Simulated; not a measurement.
# V4, PBE: a self-consistent calculation at fixed positions

Program: an electronic-structure code (development build), plane waves with its own PAW datasets. The cell is strained, with displaced atoms. It was generated, and needn't be a real material.

## Input

Lengths are in Å, energies in eV and positions fractional. Keys for the starting density, mixing and convergence are left out.

```yaml
crystal:
  lattice:
    - [-1.396307, 1.524177, 4.405472]
    - [3.045971, 0.087595, 2.992235]
    - [0.040326, 2.946875, 0.047268]
  atoms:
    - { symbol: V, position: [0.987111, 0.03485, 0.963796] }
    - { symbol: V, position: [0.974212, 0.579567, 0.542671] }
    - { symbol: V, position: [0.478663, 0.283571, 0.753506] }
    - { symbol: V, position: [0.528401, 0.723239, 0.285703] }
kpoints:
  mp_grid: { grid: [5, 5, 6], shift: [0.5, 0.0, 0.0] }
magnetization:
  spin_polarized: false
scf:
  occupations: { method: fermi_dirac }
  lower_state_search: "off"
hamiltonian:
  pseudopotentials: { kind: paw }
  xc: pbe
basis:
  ecutwfc: 420
```

## Result

- Free energy: -11649.0819 eV per cell, -2912.2705 eV per atom (its zero depends on the PAW datasets)
- Energy extrapolated to zero smearing: -11648.9889 eV per cell
- Valence electrons: 52
- k-points at the start of the run: 76
- Spin: not polarised

Electrons near each atom are the smooth valence density's integral over a sphere (radii in Å: V 1.40). The spheres may overlap, only waves up to 11 Å⁻¹ are summed, and the values aren't ionic charges.

| Atom | Electrons |
|---|---|
| V 1 | 12.59 |
| V 2 | 12.80 |
| V 3 | 12.63 |
| V 4 | 12.74 |

Long-wave Fourier components of the smooth valence density, as its integral over the cell times exp(-iG·r), in electrons:

| h k l | d, Å | Re | Im |
|---|---|---|---|
| 1 0 0 | 4.119 | 0.09 | 2.93 |
| 0 1 0 | 3.817 | -2.75 | 2.68 |
| 1 1 0 | 3.760 | 1.11 | 1.88 |
| 1 0 1 | 2.776 | 3.65 | 2.67 |
| 0 0 1 | 2.770 | -1.52 | 4.05 |
| 1 1 1 | 2.472 | -1.09 | -1.09 |
| 0 1 -1 | 2.378 | -0.19 | -5.86 |
| 1 -1 0 | 2.328 | 5.65 | -2.15 |
| 2 1 0 | 2.290 | 1.67 | 0.68 |
| 1 2 0 | 2.133 | 21.7 | -7.45 |
| 0 1 1 | 2.126 | 22.5 | -5.93 |
| 2 1 1 | 2.113 | 23.0 | -3.79 |
| 1 -1 1 | 2.071 | 21.1 | 3.91 |
| 2 0 0 | 2.059 | 22.5 | 2.31 |

This state isn't known to be the ground state.
